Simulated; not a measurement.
# Sm3Fe, HSE06: a self-consistent calculation at fixed positions

Program: an electronic-structure code (development build), plane waves with its own PAW datasets. The cell is a known structure type with other elements put in, at an estimated volume. It was generated, and needn't be a real material.

## Input

Lengths are in Å, energies in eV and positions fractional. Keys for the starting density, mixing and convergence are left out.

```yaml
crystal:
  lattice:
    - [5.21762202, 0.0, 0.0]
    - [0.0, 5.21762202, 0.0]
    - [0.0, 0.0, 5.21762202]
  atoms:
    - { symbol: Sm, position: [0.0, 0.5, 0.5], spin: 5.0 }
    - { symbol: Sm, position: [0.5, 0.0, 0.5], spin: -5.0 }
    - { symbol: Sm, position: [0.5, 0.5, 0.0], spin: 5.0 }
    - { symbol: Fe, position: [0.0, 0.0, 0.0], spin: -4.0 }
kpoints:
  mp_grid: { grid: [2, 2, 2], shift: [0, 0, 0] }
magnetization:
  spin_polarized: true
scf:
  occupations: { method: fermi_dirac }
hamiltonian:
  pseudopotentials: { kind: paw }
  xc: hse06
basis:
  ecutwfc: 420
```

## Result

The hybrid ran on the mesh above. Its free energy and density were then corrected to a 4×4×4 mesh, by adding the change that a PBE run showed between the two meshes.

- Free energy: -29217.6256 eV per cell, -7304.4064 eV per atom (its zero depends on the PAW datasets)
- Valence electrons: 64
- Spin: collinear
- Total spin moment of the cell: about 3.6 μB

Electrons near each atom are the smooth valence density's integral over a sphere (radii in Å: Sm 1.40, Fe 1.40). The spheres may overlap, only waves up to 11 Å⁻¹ are summed, and the values aren't ionic charges. The spin moments are the program's own, from other spheres that don't overlap.

| Atom | Electrons | Spin moment, μB |
|---|---|---|
| Sm 1 | 13.80 | 6.01 |
| Sm 2 | 13.79 | -5.95 |
| Sm 3 | 13.80 | 6.03 |
| Fe 4 | 14.94 | -3.20 |

Long-wave Fourier components of the smooth valence density, as its integral over the cell times exp(-iG·r), in electrons:

| h k l | d, Å | Re | Im |
|---|---|---|---|
| 0 0 1 | 5.218 | 1.47 | 0.00 |
| 0 1 0 | 5.218 | 1.43 | 0.00 |
| 1 0 0 | 5.218 | 1.45 | 0.00 |
| 0 1 1 | 3.689 | 2.31 | 0.00 |
| 0 1 -1 | 3.689 | 2.31 | 0.00 |
| 1 0 1 | 3.689 | 2.31 | 0.00 |
| 1 0 -1 | 3.689 | 2.31 | 0.00 |
| 1 1 0 | 3.689 | 2.34 | 0.00 |
| 1 -1 0 | 3.689 | 2.33 | 0.00 |
| 1 1 1 | 3.012 | 37.8 | 0.00 |
| 1 1 -1 | 3.012 | 37.8 | 0.00 |
| 1 -1 1 | 3.012 | 37.8 | 0.00 |
| 1 -1 -1 | 3.012 | 37.8 | 0.00 |
| 0 0 2 | 2.609 | 33.7 | 0.00 |

A later search on this cell and these settings reached a state 93 meV per atom lower, so the state above isn't the ground state. A hybrid can settle in a wrong state on a partly filled d or f shell, so these values are doubtful.
